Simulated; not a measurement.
# Pb4TeCdO6, r2SCAN: a self-consistent calculation at fixed positions

Program: an electronic-structure code (development build), plane waves with its own PAW datasets. The cell is a crystal's, with a point defect. It was generated, and needn't be a real material.

## Input

Lengths are in Å, energies in eV and positions fractional. Keys for the starting density, mixing and convergence are left out.

```yaml
crystal:
  lattice:
    - [6.021384, 0.102964, -0.069549]
    - [0.182771, 11.032874, 0.113483]
    - [-0.043763, 0.040227, 3.82478]
  atoms:
    - { symbol: Pb, position: [0.184892, 0.56462, 0.003329] }
    - { symbol: Pb, position: [0.804704, 0.449878, 0.990885] }
    - { symbol: Pb, position: [0.806561, 0.056472, 0.014862] }
    - { symbol: Pb, position: [0.189787, 0.953008, 0.997442] }
    - { symbol: Te, position: [0.438068, 0.251826, 0.5166] }
    - { symbol: Cd, position: [0.542652, 0.760513, 0.497421] }
    - { symbol: O, position: [0.494321, 0.134044, 0.872864] }
    - { symbol: O, position: [0.507893, 0.866858, 0.862397] }
    - { symbol: O, position: [0.492536, 0.625617, 0.883484] }
    - { symbol: O, position: [0.484927, 0.369503, 0.876143] }
    - { symbol: O, position: [0.719239, 0.256074, 0.437069] }
    - { symbol: O, position: [0.271722, 0.751519, 0.435559] }
kpoints:
  mp_grid: { grid: [3, 2, 5], shift: [0.0, 0.0, 0.0] }
magnetization:
  spin_polarized: false
scf:
  occupations: { method: fermi_dirac, width: 0.0317 }
  lower_state_search: "off"
hamiltonian:
  pseudopotentials: { kind: paw }
  xc: r2scan
basis:
  ecutwfc: 500
```

## Result

- Free energy: -66342.2156 eV per cell, -5528.5180 eV per atom (its zero depends on the PAW datasets)
- Energy extrapolated to zero smearing: -66342.2073 eV per cell
- Valence electrons: 128
- k-points at the start of the run: 16
- Spin: not polarised

Electrons near each atom are the smooth valence density's integral over a sphere (radii in Å: Pb 1.40, Te 1.40, Cd 1.40, O 0.95). The spheres may overlap, only waves up to 11 Å⁻¹ are summed, and the values aren't ionic charges.

| Atom | Electrons |
|---|---|
| Pb 1 | 12.07 |
| Pb 2 | 11.99 |
| Pb 3 | 12.10 |
| Pb 4 | 12.03 |
| Te 5 | 15.04 |
| Cd 6 | 20.04 |
| O 7 | 5.81 |
| O 8 | 5.69 |
| O 9 | 5.64 |
| O 10 | 5.75 |
| O 11 | 5.85 |
| O 12 | 5.82 |

Long-wave Fourier components of the smooth valence density, as its integral over the cell times exp(-iG·r), in electrons:

| h k l | d, Å | Re | Im |
|---|---|---|---|
| 0 1 0 | 11.026 | 0.96 | 4.44 |
| 1 0 0 | 6.018 | -37.2 | -0.83 |
| 0 2 0 | 5.513 | -8.55 | 0.56 |
| 1 1 0 | 5.359 | 14.2 | -3.89 |
| 1 -1 0 | 5.208 | -15.4 | 3.89 |
| 1 2 0 | 4.136 | 38.1 | -2.37 |
| 1 -2 0 | 3.998 | 41.1 | 4.40 |
| 0 0 1 | 3.823 | 15.2 | 11.0 |
| 0 3 0 | 3.675 | -1.18 | -3.42 |
| 0 1 1 | 3.636 | 0.24 | -4.98 |
| 0 1 -1 | 3.589 | -2.40 | -3.47 |
| 1 0 -1 | 3.262 | 21.5 | 13.7 |
| 1 0 1 | 3.193 | 23.0 | -13.9 |
| 1 3 0 | 3.185 | 26.0 | 0.36 |

This state isn't known to be the ground state.
